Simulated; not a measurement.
# Ho2, PBE: a self-consistent calculation at fixed positions

Program: an electronic-structure code (development build), plane waves with its own PAW datasets. The cell is a known structure type with other elements put in, at an estimated volume. It was generated, and needn't be a real material.

## Input

Lengths are in Å, energies in eV and positions fractional. Keys for the starting density, mixing and convergence are left out.

```yaml
crystal:
  lattice:
    - [3.519053, 0.0, 0.0]
    - [-1.759526, 3.04759, 0.0]
    - [0.0, 0.0, 5.554316]
  atoms:
    - { symbol: Ho, position: [0.3333, 0.6667, 0.25] }
    - { symbol: Ho, position: [0.6666, 0.3333, 0.75] }
kpoints:
  mp_grid: { grid: [6, 6, 3], shift: [0.0, 0.0, 0.0] }
magnetization:
  spin_polarized: false
scf:
  occupations: { method: fermi_dirac, width: 0.0633 }
  lower_state_search: "off"
hamiltonian:
  pseudopotentials: { kind: paw }
  xc: pbe
basis:
  ecutwfc: 420
```

## Result

- Free energy: -22633.6110 eV per cell, -11316.8055 eV per atom (its zero depends on the PAW datasets)
- Energy extrapolated to zero smearing: -22633.2542 eV per cell
- Valence electrons: 42
- k-points at the start of the run: 26
- Spin: not polarised

Electrons near each atom are the smooth valence density's integral over a sphere (radii in Å: Ho 1.40). The spheres may overlap, only waves up to 11 Å⁻¹ are summed, and the values aren't ionic charges.

| Atom | Electrons |
|---|---|
| Ho 1 | 19.02 |
| Ho 2 | 19.02 |

Long-wave Fourier components of the smooth valence density, as its integral over the cell times exp(-iG·r), in electrons:

| h k l | d, Å | Re | Im |
|---|---|---|---|
| 0 1 0 | 3.048 | -13.7 | 0.00 |
| 1 0 0 | 3.048 | -13.7 | 0.00 |
| 1 -1 0 | 3.048 | -13.7 | 0.00 |
| 0 0 2 | 2.777 | -25.7 | 0.00 |
| 0 1 1 | 2.672 | 21.6 | 0.00 |
| 0 1 -1 | 2.672 | -21.6 | 0.00 |
| 1 0 1 | 2.672 | -21.6 | -0.01 |
| 1 0 -1 | 2.672 | 21.6 | 0.01 |
| 1 -1 1 | 2.672 | 21.6 | 0.01 |
| 1 -1 -1 | 2.672 | -21.6 | -0.01 |
| 0 1 2 | 2.053 | 9.79 | 0.00 |
| 0 1 -2 | 2.053 | 9.79 | 0.00 |
| 1 0 2 | 2.053 | 9.80 | 0.00 |
| 1 0 -2 | 2.053 | 9.80 | 0.00 |

This state isn't known to be the ground state.
